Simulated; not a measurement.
# MnCl2, PBE: a self-consistent calculation at fixed positions

Program: an electronic-structure code (development build), plane waves with its own PAW datasets. The cell is a known structure type with other elements put in, at an estimated volume. It was generated, and needn't be a real material.

## Input

Lengths are in Å, energies in eV and positions fractional. Keys for the starting density, mixing and convergence are left out.

```yaml
crystal:
  lattice:
    - [3.74670685, 0.0, 0.0]
    - [-1.87335393, 3.24474556, 0.0]
    - [-1.87335393, 1.08158185, 6.31797984]
  atoms:
    - { symbol: Mn, position: [0.0, 0.0, 0.0], spin: 4.5, spin_axis: [1.0, 0.0, 0.0] }
    - { symbol: Cl, position: [0.25, 0.75, 0.75] }
    - { symbol: Cl, position: [0.75, 0.25, 0.25] }
kpoints:
  mp_grid: { grid: [6, 6, 3], shift: [0.5, 0.5, 0.0] }
magnetization:
  noncollinear: true
  spin_orbit: false
  spin_spiral: { q: [-0.116, 0.301, 0.19] }
scf:
  occupations: { method: fermi_dirac }
hamiltonian:
  pseudopotentials: { kind: paw }
  xc: pbe
basis:
  ecutwfc: 420
```

## Result

- Free energy: -6060.8175 eV per cell, -2020.2725 eV per atom (its zero depends on the PAW datasets)
- Energy extrapolated to zero smearing: -6060.8175 eV per cell
- Valence electrons: 29
- k-points at the start of the run: 54
- Spin: spinor wavefunctions

Electrons near each atom are the smooth valence density's integral over a sphere (radii in Å: Mn 1.40, Cl 1.28). The spheres may overlap, only waves up to 11 Å⁻¹ are summed, and the values aren't ionic charges. The spin moments are the program's own, under a smooth weight round each atom that overlaps its neighbours', so an atom can show some of a neighbour's spin and they needn't add up to the total. Each is in the spiral's frame at its atom.

| Atom | Electrons | Spin moment (x, y, z), μB |
|---|---|---|
| Mn 1 | 13.66 | 4.22, 0.00, 0.00 |
| Cl 2 | 6.17 | 0.08, 0.01, 0.00 |
| Cl 3 | 6.17 | 0.08, -0.01, 0.00 |

Long-wave Fourier components of the smooth valence density, as its integral over the cell times exp(-iG·r), in electrons:

| h k l | d, Å | Re | Im |
|---|---|---|---|
| 0 0 1 | 6.318 | 13.4 | 0.00 |
| 0 1 0 | 3.198 | 10.6 | 0.00 |
| 1 0 0 | 3.198 | 10.6 | 0.00 |
| 1 -1 -1 | 3.198 | 10.6 | 0.00 |
| 0 0 2 | 3.159 | 3.08 | 0.00 |
| 0 1 1 | 3.070 | 3.18 | 0.00 |
| 1 0 -1 | 3.070 | 3.17 | 0.00 |
| 1 -1 0 | 3.070 | 3.17 | 0.00 |
| 0 1 -1 | 2.677 | 15.4 | 0.00 |
| 1 0 1 | 2.677 | 15.4 | 0.00 |
| 1 -1 -2 | 2.677 | 15.4 | 0.00 |
| 0 1 2 | 2.465 | 8.96 | 0.00 |
| 1 0 -2 | 2.465 | 8.95 | 0.00 |
| 1 -1 1 | 2.465 | 8.96 | 0.00 |

This state isn't known to be the ground state.
